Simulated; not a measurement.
# Tb2S6Co2, a composed functional: a self-consistent calculation at fixed positions

Program: an electronic-structure code (development build), plane waves with its own PAW datasets. The cell is a known structure type with other elements put in, at an estimated volume. It was generated, and needn't be a real material.

## Input

Lengths are in Å, energies in eV and positions fractional. Keys for the starting density, mixing and convergence are left out.

```yaml
crystal:
  lattice:
    - [6.210041, 0.0, 0.0]
    - [3.01163, 5.430903, 0.0]
    - [3.01163, 1.773633, 5.133119]
  atoms:
    - { symbol: Tb, position: [0.25, 0.25, 0.25] }
    - { symbol: Tb, position: [0.75, 0.75, 0.75] }
    - { symbol: S, position: [0.1978, 0.3021, 0.75] }
    - { symbol: S, position: [0.75, 0.1978, 0.3021] }
    - { symbol: S, position: [0.3021, 0.75, 0.1978] }
    - { symbol: S, position: [0.8022, 0.6979, 0.25] }
    - { symbol: S, position: [0.25, 0.8022, 0.6979] }
    - { symbol: S, position: [0.6979, 0.25, 0.8022] }
    - { symbol: Co, position: [0.0, 0.0, 0.0] }
    - { symbol: Co, position: [0.5, 0.5, 0.5] }
kpoints:
  mp_grid: { grid: [4, 4, 4], shift: [0.0, 0.0, 0.0] }
magnetization:
  spin_polarized: false
scf:
  occupations: { method: fermi_dirac }
  lower_state_search: standard
hamiltonian:
  pseudopotentials: { kind: paw }
  xc: { exchange: r2scan, correlation: pbesol }
basis:
  ecutwfc: 500
```

## Result

- Free energy: -35660.2393 eV per cell, -3566.0239 eV per atom (its zero depends on the PAW datasets)
- Energy extrapolated to zero smearing: -35660.1856 eV per cell
- Valence electrons: 108
- k-points at the start of the run: 14
- Spin: not polarised

Electrons near each atom are the smooth valence density's integral over a sphere (radii in Å: Tb 1.40, S 1.32, Co 1.39). The spheres may overlap, only waves up to 11 Å⁻¹ are summed, and the values aren't ionic charges.

| Atom | Electrons |
|---|---|
| Tb 1 | 16.60 |
| Tb 2 | 16.60 |
| S 3 | 5.54 |
| S 4 | 5.54 |
| S 5 | 5.54 |
| S 6 | 5.54 |
| S 7 | 5.54 |
| S 8 | 5.54 |
| Co 9 | 17.28 |
| Co 10 | 17.27 |

Long-wave Fourier components of the smooth valence density, as its integral over the cell times exp(-iG·r), in electrons:

| h k l | d, Å | Re | Im |
|---|---|---|---|
| 1 1 1 | 5.032 | 0.05 | 0.00 |
| 1 1 0 | 4.423 | 7.49 | 0.00 |
| 0 1 1 | 4.423 | 7.49 | 0.00 |
| 1 0 1 | 4.423 | 7.49 | 0.00 |
| 1 0 -1 | 3.151 | 43.1 | 0.00 |
| 0 1 -1 | 3.151 | 43.1 | 0.00 |
| 1 -1 0 | 3.151 | 43.1 | 0.00 |
| 2 1 1 | 3.104 | 44.0 | 0.00 |
| 1 1 2 | 3.104 | 44.0 | 0.00 |
| 1 2 1 | 3.104 | 44.0 | 0.00 |
| 2 1 0 | 2.671 | -5.55 | 0.00 |
| 0 1 2 | 2.671 | 5.58 | 0.00 |
| 1 0 2 | 2.671 | -5.55 | 0.00 |
| 2 0 1 | 2.671 | 5.58 | 0.00 |

This state isn't known to be the ground state.
